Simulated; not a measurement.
# Fe2C2O6, r2SCAN: a self-consistent calculation at fixed positions

Program: an electronic-structure code (development build), plane waves with its own PAW datasets. The cell is a slab in vacuum. It was generated, and needn't be a real material.

## Input

Lengths are in Å, energies in eV and positions fractional. Keys for the starting density, mixing and convergence are left out.

```yaml
crystal:
  lattice:
    - [4.578715, 0.0, 0.0]
    - [-2.217987, 4.790173, 0.0]
    - [0.0, 0.0, 11.760865]
  atoms:
    - { symbol: Fe, position: [0.897014, 0.098517, 0.106471], spin: 4.0 }
    - { symbol: Fe, position: [0.138301, 0.654112, 0.273299], spin: 4.0 }
    - { symbol: C, position: [0.500825, 0.373821, 0.189957] }
    - { symbol: C, position: [0.165258, 0.773525, 0.039242] }
    - { symbol: O, position: [0.623874, 0.341535, 0.095612] }
    - { symbol: O, position: [0.68006, 0.431687, 0.287334] }
    - { symbol: O, position: [0.249515, 0.381954, 0.195366] }
    - { symbol: O, position: [0.096623, 0.842597, 0.129111] }
    - { symbol: O, position: [0.640469, 0.921317, 0.268541] }
    - { symbol: O, position: [0.47003, 0.757998, 0.029465] }
kpoints:
  mp_grid: { grid: [4, 4, 1], shift: [0.0, 0.0, 0.0] }
magnetization:
  spin_polarized: true
scf:
  occupations: { method: fermi_dirac }
hamiltonian:
  pseudopotentials: { kind: paw }
  xc: r2scan
basis:
  ecutwfc: 500
```

## Result

- Free energy: -12876.6003 eV per cell, -1287.6600 eV per atom (its zero depends on the PAW datasets)
- Energy extrapolated to zero smearing: -12876.5422 eV per cell
- Valence electrons: 76
- k-points at the start of the run: 10
- Spin: collinear
- Total spin moment of the cell: about 8.0 μB

Electrons near each atom are the smooth valence density's integral over a sphere (radii in Å: Fe 1.40, C 1.06, O 0.95). The spheres may overlap, only waves up to 11 Å⁻¹ are summed, and the values aren't ionic charges. The spin moments are the program's own, from other spheres that don't overlap.

| Atom | Electrons | Spin moment, μB |
|---|---|---|
| Fe 1 | 15.34 | 3.39 |
| Fe 2 | 15.46 | 3.35 |
| C 3 | 6.19 | 0.01 |
| C 4 | 4.87 | -0.13 |
| O 5 | 5.96 | 0.04 |
| O 6 | 5.88 | 0.12 |
| O 7 | 6.26 | 0.07 |
| O 8 | 6.14 | -0.03 |
| O 9 | 5.44 | 0.68 |
| O 10 | 5.68 | -0.12 |

Long-wave Fourier components of the smooth valence density, as its integral over the cell times exp(-iG·r), in electrons:

| h k l | d, Å | Re | Im |
|---|---|---|---|
| 0 0 1 | 11.761 | 29.6 | -55.2 |
| 0 0 2 | 5.880 | -17.7 | -25.9 |
| 0 1 0 | 4.790 | -2.08 | 6.22 |
| 0 1 1 | 4.436 | 11.6 | 3.67 |
| 0 1 -1 | 4.436 | 4.80 | -7.45 |
| 1 0 0 | 4.155 | 7.05 | -0.85 |
| 1 -1 0 | 4.107 | -9.06 | 5.96 |
| 0 0 3 | 3.920 | -0.29 | -0.15 |
| 1 0 1 | 3.918 | 1.11 | -5.01 |
| 1 0 -1 | 3.918 | 4.66 | 8.91 |
| 1 -1 1 | 3.877 | 4.80 | 13.9 |
| 1 -1 -1 | 3.877 | 0.33 | -1.15 |
| 0 1 2 | 3.714 | 2.54 | -12.7 |
| 0 1 -2 | 3.714 | 22.0 | 6.92 |

This state isn't known to be the ground state.
